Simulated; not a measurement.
# Yb2Ni2Al4, PBE: a self-consistent calculation at fixed positions

Program: an electronic-structure code (development build), plane waves with its own PAW datasets. The cell is strained, with displaced atoms. It was generated, and needn't be a real material.

## Input

Lengths are in Å, energies in eV and positions fractional. Keys for the starting density, mixing and convergence are left out.

```yaml
crystal:
  lattice:
    - [4.012309, 0.0, -2.0e-05]
    - [2.006155, -4.910352, -1.6e-05]
    - [3.4e-05, -8.0e-06, -6.776791]
  atoms:
    - { symbol: Yb, position: [0.4386, 0.123484, 0.754336] }
    - { symbol: Yb, position: [0.558307, 0.87274, 0.237993] }
    - { symbol: Ni, position: [0.72121, 0.568381, 0.746504] }
    - { symbol: Ni, position: [0.252829, 0.442971, 0.230745] }
    - { symbol: Al, position: [0.14537, 0.702935, 0.954441] }
    - { symbol: Al, position: [0.855872, 0.294693, 0.459142] }
    - { symbol: Al, position: [0.822046, 0.310043, 0.046469] }
    - { symbol: Al, position: [0.156598, 0.682987, 0.561187] }
kpoints:
  mp_grid: { grid: [5, 4, 3], shift: [0.0, 0.5, 0.0] }
magnetization:
  spin_polarized: false
scf:
  occupations: { method: fermi_dirac }
hamiltonian:
  pseudopotentials: { kind: paw }
  xc: pbe
basis:
  ecutwfc: 420
```

## Result

- Free energy: -41423.5060 eV per cell, -5177.9382 eV per atom (its zero depends on the PAW datasets)
- Energy extrapolated to zero smearing: -41423.3549 eV per cell
- Valence electrons: 96
- k-points at the start of the run: 30
- Spin: not polarised

Electrons near each atom are the smooth valence density's integral over a sphere (radii in Å: Yb 1.40, Ni 1.38, Al 1.40). The spheres may overlap, only waves up to 11 Å⁻¹ are summed, and the values aren't ionic charges.

| Atom | Electrons |
|---|---|
| Yb 1 | 22.17 |
| Yb 2 | 22.15 |
| Ni 3 | 18.01 |
| Ni 4 | 17.94 |
| Al 5 | 2.42 |
| Al 6 | 2.24 |
| Al 7 | 2.35 |
| Al 8 | 2.31 |

Long-wave Fourier components of the smooth valence density, as its integral over the cell times exp(-iG·r), in electrons:

| h k l | d, Å | Re | Im |
|---|---|---|---|
| 0 0 1 | 6.777 | 4.00 | 0.44 |
| 0 1 0 | 4.910 | -3.34 | 1.38 |
| 0 1 1 | 3.976 | 13.7 | 0.61 |
| 0 1 -1 | 3.976 | -13.8 | -0.58 |
| 1 1 0 | 3.714 | -39.8 | -0.99 |
| 1 0 0 | 3.714 | -34.7 | -0.51 |
| 0 0 2 | 3.388 | -60.7 | -6.01 |
| 1 1 1 | 3.257 | 10.6 | 2.53 |
| 1 0 1 | 3.257 | -16.4 | -3.82 |
| 1 0 -1 | 3.257 | 13.0 | 0.49 |
| 1 1 -1 | 3.257 | -14.6 | 0.74 |
| 0 1 2 | 2.789 | 2.94 | 1.35 |
| 0 1 -2 | 2.789 | 0.02 | -3.76 |
| 1 2 0 | 2.537 | 4.45 | -0.24 |

This state isn't known to be the ground state.
